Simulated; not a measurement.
# BiRb2NaF6, PBE: a self-consistent calculation at fixed positions

Program: an electronic-structure code (development build), plane waves with its own PAW datasets. The cell is disordered. It was generated, and needn't be a real material.

## Input

Lengths are in Å, energies in eV and positions fractional. Keys for the starting density, mixing and convergence are left out.

```yaml
crystal:
  lattice:
    - [5.233088, 1.239479, 1.421863]
    - [-3.239702, 5.845894, -1.032162]
    - [0.727541, 0.64413, 5.986555]
  atoms:
    - { symbol: Bi, position: [0.497019, 0.685756, 0.744074] }
    - { symbol: Rb, position: [0.142855, 0.185968, 0.884285] }
    - { symbol: Rb, position: [0.404206, 0.96526, 0.262986] }
    - { symbol: Na, position: [0.186655, 0.446577, 0.405422] }
    - { symbol: F, position: [0.878514, 0.693589, 0.391955] }
    - { symbol: F, position: [0.756159, 0.08561, 0.644271] }
    - { symbol: F, position: [0.729361, 0.381216, 0.134486] }
    - { symbol: F, position: [0.889239, 0.643671, 0.796265] }
    - { symbol: F, position: [0.686202, 0.332075, 0.542268] }
    - { symbol: F, position: [0.563484, 0.48403, 0.999113] }
kpoints:
  mp_grid: { grid: [4, 3, 3], shift: [0.5, 0.5, 0.0] }
magnetization:
  spin_polarized: false
scf:
  occupations: { method: fermi_dirac }
  lower_state_search: "off"
hamiltonian:
  pseudopotentials: { kind: paw }
  xc: pbe
basis:
  ecutwfc: 420
```

## Result

- Free energy: -25264.9054 eV per cell, -2526.4905 eV per atom (its zero depends on the PAW datasets)
- Energy extrapolated to zero smearing: -25264.8468 eV per cell
- Valence electrons: 84
- k-points at the start of the run: 18
- Spin: not polarised

Electrons near each atom are the smooth valence density's integral over a sphere (radii in Å: Bi 1.40, Rb 1.40, Na 1.40, F 0.96). The spheres may overlap, only waves up to 11 Å⁻¹ are summed, and the values aren't ionic charges.

| Atom | Electrons |
|---|---|
| Bi 1 | 12.52 |
| Rb 2 | 7.46 |
| Rb 3 | 7.45 |
| Na 4 | 8.17 |
| F 5 | 6.62 |
| F 6 | 6.58 |
| F 7 | 6.59 |
| F 8 | 6.63 |
| F 9 | 6.58 |
| F 10 | 6.62 |

Long-wave Fourier components of the smooth valence density, as its integral over the cell times exp(-iG·r), in electrons:

| h k l | d, Å | Re | Im |
|---|---|---|---|
| 0 1 0 | 6.457 | -18.5 | 0.77 |
| 0 0 1 | 5.588 | -5.28 | 9.48 |
| 1 0 0 | 4.927 | -8.84 | 14.5 |
| 1 0 1 | 4.658 | -12.1 | -5.79 |
| 1 -1 0 | 4.570 | 1.29 | -3.27 |
| 1 -1 1 | 4.356 | -1.63 | 4.02 |
| 0 1 -1 | 4.227 | 4.39 | -2.21 |
| 0 1 1 | 4.223 | -8.11 | -1.49 |
| 1 1 0 | 3.482 | 1.57 | -7.99 |
| 1 1 1 | 3.382 | 9.69 | -8.53 |
| 0 2 0 | 3.229 | 0.46 | -5.73 |
| 1 0 -1 | 3.157 | 0.89 | 0.58 |
| 1 -2 0 | 3.123 | -8.24 | 0.69 |
| 1 -1 -1 | 3.056 | 19.6 | -14.7 |

This state isn't known to be the ground state.
